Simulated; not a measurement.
# NF6Rb2, a composed functional: a self-consistent calculation at fixed positions

Program: an electronic-structure code (development build), plane waves with its own PAW datasets. The cell is a known structure type with other elements put in, then strained and with its atoms displaced. It was generated, and needn't be a real material.

## Input

Lengths are in Å, energies in eV and positions fractional. Keys for the starting density, mixing and convergence are left out.

```yaml
crystal:
  lattice:
    - [-0.10131, 4.214502, 4.202009]
    - [4.081886, -0.044654, 4.145352]
    - [4.076458, 4.152417, -0.039226]
  atoms:
    - { symbol: "N", position: [0.010426, 0.021092, 0.001714] }
    - { symbol: F, position: [0.783863, 0.226284, 0.194762] }
    - { symbol: F, position: [0.190221, 0.783199, 0.221891] }
    - { symbol: F, position: [0.222789, 0.791062, 0.786438] }
    - { symbol: F, position: [0.7721, 0.23001, 0.776893] }
    - { symbol: F, position: [0.223281, 0.214959, 0.751738] }
    - { symbol: F, position: [0.73501, 0.804536, 0.266436] }
    - { symbol: Rb, position: [0.217717, 0.245757, 0.246203] }
    - { symbol: Rb, position: [0.774944, 0.737921, 0.75916] }
kpoints:
  mp_grid: { grid: [4, 4, 4], shift: [0.0, 0.0, 0.0] }
magnetization:
  spin_polarized: false
scf:
  occupations: { method: fermi_dirac }
  lower_state_search: "off"
hamiltonian:
  pseudopotentials: { kind: paw }
  xc: { exchange: b88, correlation: pbe }
basis:
  ecutwfc: 420
```

## Result

- Free energy: -11797.3955 eV per cell, -1310.8217 eV per atom (its zero depends on the PAW datasets)
- Energy extrapolated to zero smearing: -11797.2997 eV per cell
- Valence electrons: 65
- k-points at the start of the run: 36
- Spin: not polarised

Electrons near each atom are the smooth valence density's integral over a sphere (radii in Å: N 1.02, F 0.96, Rb 1.40). The spheres may overlap, only waves up to 11 Å⁻¹ are summed, and the values aren't ionic charges.

| Atom | Electrons |
|---|---|
| N 1 | 4.23 |
| F 2 | 6.59 |
| F 3 | 6.58 |
| F 4 | 6.56 |
| F 5 | 6.55 |
| F 6 | 6.56 |
| F 7 | 6.54 |
| Rb 8 | 7.48 |
| Rb 9 | 7.48 |

Long-wave Fourier components of the smooth valence density, as its integral over the cell times exp(-iG·r), in electrons:

| h k l | d, Å | Re | Im |
|---|---|---|---|
| 1 0 0 | 4.907 | 12.4 | 0.32 |
| 0 1 0 | 4.819 | 11.8 | -0.88 |
| 0 0 1 | 4.811 | 9.63 | 0.29 |
| 1 1 1 | 4.750 | 12.9 | -0.39 |
| 1 0 1 | 4.205 | 5.66 | -0.33 |
| 1 1 0 | 4.192 | 4.93 | -2.37 |
| 0 1 1 | 4.128 | 5.09 | -2.81 |
| 1 -1 0 | 2.984 | 1.57 | 0.08 |
| 1 0 -1 | 2.976 | 1.54 | 0.11 |
| 2 1 1 | 2.974 | 2.08 | -3.77 |
| 0 1 -1 | 2.963 | 0.98 | -0.49 |
| 1 1 2 | 2.909 | 1.80 | -1.87 |
| 1 2 1 | 2.908 | 3.29 | 1.49 |
| 2 0 1 | 2.557 | -4.14 | -1.63 |

This state isn't known to be the ground state.
